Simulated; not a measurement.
# Er10Si6, PBE: a self-consistent calculation at fixed positions

Program: an electronic-structure code (development build), plane waves with its own PAW datasets. The cell is a known structure type with other elements put in, then strained and with its atoms displaced. It was generated, and needn't be a real material.

## Input

Lengths are in Å, energies in eV and positions fractional. Keys for the starting density, mixing and convergence are left out.

```yaml
crystal:
  lattice:
    - [4.105177, 6.950511, -0.055697]
    - [-4.018591, 6.900521, 0.054351]
    - [-0.083389, -0.000589, 5.989666]
  atoms:
    - { symbol: Er, position: [0.330479, 0.32386, 0.994363] }
    - { symbol: Er, position: [0.66328, 0.664946, 0.503782] }
    - { symbol: Er, position: [0.665285, 0.672436, 0.001503] }
    - { symbol: Er, position: [0.340307, 0.332055, 0.478944] }
    - { symbol: Si, position: [0.610247, 0.383963, 0.269238] }
    - { symbol: Si, position: [0.607309, 0.999929, 0.74201] }
    - { symbol: Si, position: [0.000344, 0.609064, 0.273337] }
    - { symbol: Si, position: [0.402853, 0.603561, 0.758178] }
    - { symbol: Si, position: [0.399121, 0.99241, 0.238615] }
    - { symbol: Si, position: [0.005571, 0.397481, 0.752944] }
    - { symbol: Er, position: [0.239437, 0.759321, 0.254813] }
    - { symbol: Er, position: [0.242944, 0.004914, 0.750174] }
    - { symbol: Er, position: [0.008359, 0.239497, 0.261442] }
    - { symbol: Er, position: [0.76492, 0.226019, 0.731537] }
    - { symbol: Er, position: [0.764359, 0.008102, 0.242432] }
    - { symbol: Er, position: [0.003771, 0.755718, 0.756631] }
kpoints:
  mp_grid: { grid: [3, 3, 3], shift: [0.5, 0.0, 0.5] }
magnetization:
  spin_polarized: false
scf:
  occupations: { method: fermi_dirac }
  lower_state_search: "off"
hamiltonian:
  pseudopotentials: { kind: paw }
  xc: pbe
basis:
  ecutwfc: 420
```

## Result

- Free energy: -124682.4071 eV per cell, -7792.6504 eV per atom (its zero depends on the PAW datasets)
- Energy extrapolated to zero smearing: -124679.9323 eV per cell
- Valence electrons: 244
- k-points at the start of the run: 14
- Spin: not polarised

Electrons near each atom are the smooth valence density's integral over a sphere (radii in Å: Er 1.40, Si 1.40). The spheres may overlap, only waves up to 11 Å⁻¹ are summed, and the values aren't ionic charges.

| Atom | Electrons |
|---|---|
| Er 1 | 20.23 |
| Er 2 | 20.23 |
| Er 3 | 20.21 |
| Er 4 | 20.26 |
| Si 5 | 3.49 |
| Si 6 | 3.48 |
| Si 7 | 3.45 |
| Si 8 | 3.42 |
| Si 9 | 3.49 |
| Si 10 | 3.45 |
| Er 11 | 20.13 |
| Er 12 | 20.13 |
| Er 13 | 20.12 |
| Er 14 | 20.13 |
| Er 15 | 20.15 |
| Er 16 | 20.11 |

Long-wave Fourier components of the smooth valence density, as its integral over the cell times exp(-iG·r), in electrons:

| h k l | d, Å | Re | Im |
|---|---|---|---|
| 1 0 0 | 7.044 | 1.00 | -1.46 |
| 0 1 0 | 6.968 | 4.16 | -1.76 |
| 1 1 0 | 6.925 | 0.13 | 0.74 |
| 0 0 1 | 5.988 | -2.87 | -1.61 |
| 1 0 -1 | 4.617 | 2.13 | -2.18 |
| 0 1 1 | 4.595 | 0.06 | 5.05 |
| 1 1 1 | 4.530 | -4.30 | 0.76 |
| 1 1 -1 | 4.529 | -6.08 | 2.96 |
| 1 0 1 | 4.510 | -1.84 | -1.19 |
| 0 1 -1 | 4.489 | 4.65 | 1.71 |
| 1 -1 0 | 4.061 | 33.3 | 1.35 |
| 2 1 0 | 4.035 | 31.3 | 4.14 |
| 1 2 0 | 3.992 | 36.1 | 1.52 |
| 2 0 0 | 3.522 | -56.8 | -0.49 |

This state isn't known to be the ground state.
